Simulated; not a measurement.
# Cd4P6Br2, a composed functional: a self-consistent calculation at fixed positions

Program: an electronic-structure code (development build), plane waves with its own PAW datasets. The cell is disordered. It was generated, and needn't be a real material.

## Input

Lengths are in Å, energies in eV and positions fractional. Keys for the starting density, mixing and convergence are left out.

```yaml
crystal:
  lattice:
    - [7.045657, 0.029473, -0.574599]
    - [-0.757642, 7.480847, 0.203799]
    - [-1.817724, 0.215818, 5.813404]
  atoms:
    - { symbol: Cd, position: [0.539987, 0.046634, 0.870239] }
    - { symbol: Cd, position: [0.780401, 0.381415, 0.467191] }
    - { symbol: Cd, position: [0.019704, 0.006203, 0.990753] }
    - { symbol: Cd, position: [0.098714, 0.891434, 0.536583] }
    - { symbol: P, position: [0.371506, 0.59208, 0.63007] }
    - { symbol: P, position: [0.742648, 0.742252, 0.655669] }
    - { symbol: P, position: [0.431642, 0.876558, 0.27567] }
    - { symbol: P, position: [0.72543, 0.729164, 0.175621] }
    - { symbol: P, position: [0.357619, 0.2072, 0.367025] }
    - { symbol: P, position: [0.092755, 0.626807, 0.180332] }
    - { symbol: Br, position: [0.726047, 0.428339, 0.937816] }
    - { symbol: Br, position: [0.184563, 0.387428, 0.909842] }
kpoints:
  mp_grid: { grid: [3, 3, 3], shift: [0.0, 0.5, 0.5] }
magnetization:
  spin_polarized: false
scf:
  occupations: { method: fermi_dirac, width: 0.0818 }
  lower_state_search: "off"
hamiltonian:
  pseudopotentials: { kind: paw }
  xc: { exchange: { pbe: 0.3, rpbe: 0.7 }, correlation: vwn5 }
basis:
  ecutwfc: 420
```

## Result

- Free energy: -43551.9090 eV per cell, -3629.3258 eV per atom (its zero depends on the PAW datasets)
- Energy extrapolated to zero smearing: -43551.8409 eV per cell
- Valence electrons: 124
- k-points at the start of the run: 14
- Spin: not polarised

Electrons near each atom are the smooth valence density's integral over a sphere (radii in Å: Cd 1.40, P 1.39, Br 1.40). The spheres may overlap, only waves up to 11 Å⁻¹ are summed, and the values aren't ionic charges.

| Atom | Electrons |
|---|---|
| Cd 1 | 18.58 |
| Cd 2 | 18.54 |
| Cd 3 | 18.62 |
| Cd 4 | 18.61 |
| P 5 | 4.04 |
| P 6 | 4.12 |
| P 7 | 4.11 |
| P 8 | 4.12 |
| P 9 | 4.05 |
| P 10 | 4.07 |
| Br 11 | 6.13 |
| Br 12 | 6.06 |

Long-wave Fourier components of the smooth valence density, as its integral over the cell times exp(-iG·r), in electrons:

| h k l | d, Å | Re | Im |
|---|---|---|---|
| 0 1 0 | 7.472 | 23.8 | -0.92 |
| 1 0 0 | 6.538 | 13.6 | 7.95 |
| 0 0 1 | 5.641 | 0.41 | 11.9 |
| 1 0 -1 | 5.360 | -5.47 | 4.51 |
| 1 -1 0 | 5.100 | -6.26 | -27.7 |
| 1 1 0 | 4.759 | 17.9 | -8.10 |
| 0 1 1 | 4.635 | 21.8 | 5.23 |
| 1 -1 -1 | 4.609 | 13.1 | 24.7 |
| 0 1 -1 | 4.380 | 17.3 | -18.0 |
| 1 1 -1 | 4.140 | -9.41 | 16.4 |
| 0 2 0 | 3.736 | 29.0 | 23.1 |
| 1 0 1 | 3.656 | -5.01 | -9.27 |
| 2 0 -1 | 3.430 | 16.5 | -17.2 |
| 1 -2 0 | 3.346 | 11.6 | -21.2 |

This state isn't known to be the ground state.
